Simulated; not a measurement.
# Y4Cu4Ru2, a composed functional: a self-consistent calculation at fixed positions

Program: an electronic-structure code (development build), plane waves with its own PAW datasets. The cell is a known structure type with other elements put in, at an estimated volume. It was generated, and needn't be a real material.

## Input

Lengths are in Å, energies in eV and positions fractional. Keys for the starting density, mixing and convergence are left out.

```yaml
crystal:
  lattice:
    - [7.563824, 0.0, 0.0]
    - [0.0, 7.563824, 0.0]
    - [0.0, 0.0, 3.710156]
  atoms:
    - { symbol: "Y", position: [0.17159, 0.67159, 0.5] }
    - { symbol: "Y", position: [0.32841, 0.17159, 0.5] }
    - { symbol: "Y", position: [0.82841, 0.32841, 0.5] }
    - { symbol: "Y", position: [0.67159, 0.82841, 0.5] }
    - { symbol: Cu, position: [0.37839, 0.87839, 0.0] }
    - { symbol: Cu, position: [0.12161, 0.37839, 0.0] }
    - { symbol: Cu, position: [0.62161, 0.12161, 0.0] }
    - { symbol: Cu, position: [0.87839, 0.62161, 0.0] }
    - { symbol: Ru, position: [0.0, 0.0, 0.0] }
    - { symbol: Ru, position: [0.5, 0.5, 0.0] }
kpoints:
  mp_grid: { grid: [1, 1, 3], shift: [0, 0, 0] }
magnetization:
  spin_polarized: false
scf:
  occupations: { method: fermi_dirac }
hamiltonian:
  pseudopotentials: { kind: paw }
  xc:
    exchange: pbe
    correlation: pbe
    exx: { coeff: 0.184, omega: 0.328 }
basis:
  ecutwfc: 420
```

## Result

The hybrid ran on the mesh above. Its free energy and density were then corrected to a 3×3×5 mesh, by adding the change that a PBE run showed between the two meshes.

- Free energy: -53659.2641 eV per cell, -5365.9264 eV per atom (its zero depends on the PAW datasets)
- Valence electrons: 152
- k-points at the start of the run: 2
- Spin: not polarised

Electrons near each atom are the smooth valence density's integral over a sphere (radii in Å: Y 1.40, Cu 1.40, Ru 1.40). The spheres may overlap, only waves up to 11 Å⁻¹ are summed, and the values aren't ionic charges.

| Atom | Electrons |
|---|---|
| Y 1 | 8.78 |
| Y 2 | 8.78 |
| Y 3 | 8.78 |
| Y 4 | 8.78 |
| Cu 5 | 18.57 |
| Cu 6 | 18.57 |
| Cu 7 | 18.57 |
| Cu 8 | 18.57 |
| Ru 9 | 14.77 |
| Ru 10 | 14.77 |

Long-wave Fourier components of the smooth valence density, as its integral over the cell times exp(-iG·r), in electrons:

| h k l | d, Å | Re | Im |
|---|---|---|---|
| 1 1 0 | 5.348 | -16.3 | 0.00 |
| 1 -1 0 | 5.348 | -16.3 | 0.00 |
| 0 2 0 | 3.782 | 11.4 | 0.00 |
| 2 0 0 | 3.782 | 11.4 | 0.00 |
| 0 0 1 | 3.710 | 60.6 | 0.00 |
| 1 2 0 | 3.383 | 25.1 | 0.00 |
| 1 -2 0 | 3.383 | -25.1 | 0.00 |
| 2 1 0 | 3.383 | -25.1 | 0.00 |
| 2 -1 0 | 3.383 | 25.1 | 0.00 |
| 1 1 1 | 3.049 | -6.41 | 0.00 |
| 1 1 -1 | 3.049 | -6.41 | 0.00 |
| 1 -1 1 | 3.049 | -6.41 | 0.00 |
| 1 -1 -1 | 3.049 | -6.41 | 0.00 |
| 2 2 0 | 2.674 | 22.7 | 0.00 |

This state isn't known to be the ground state.
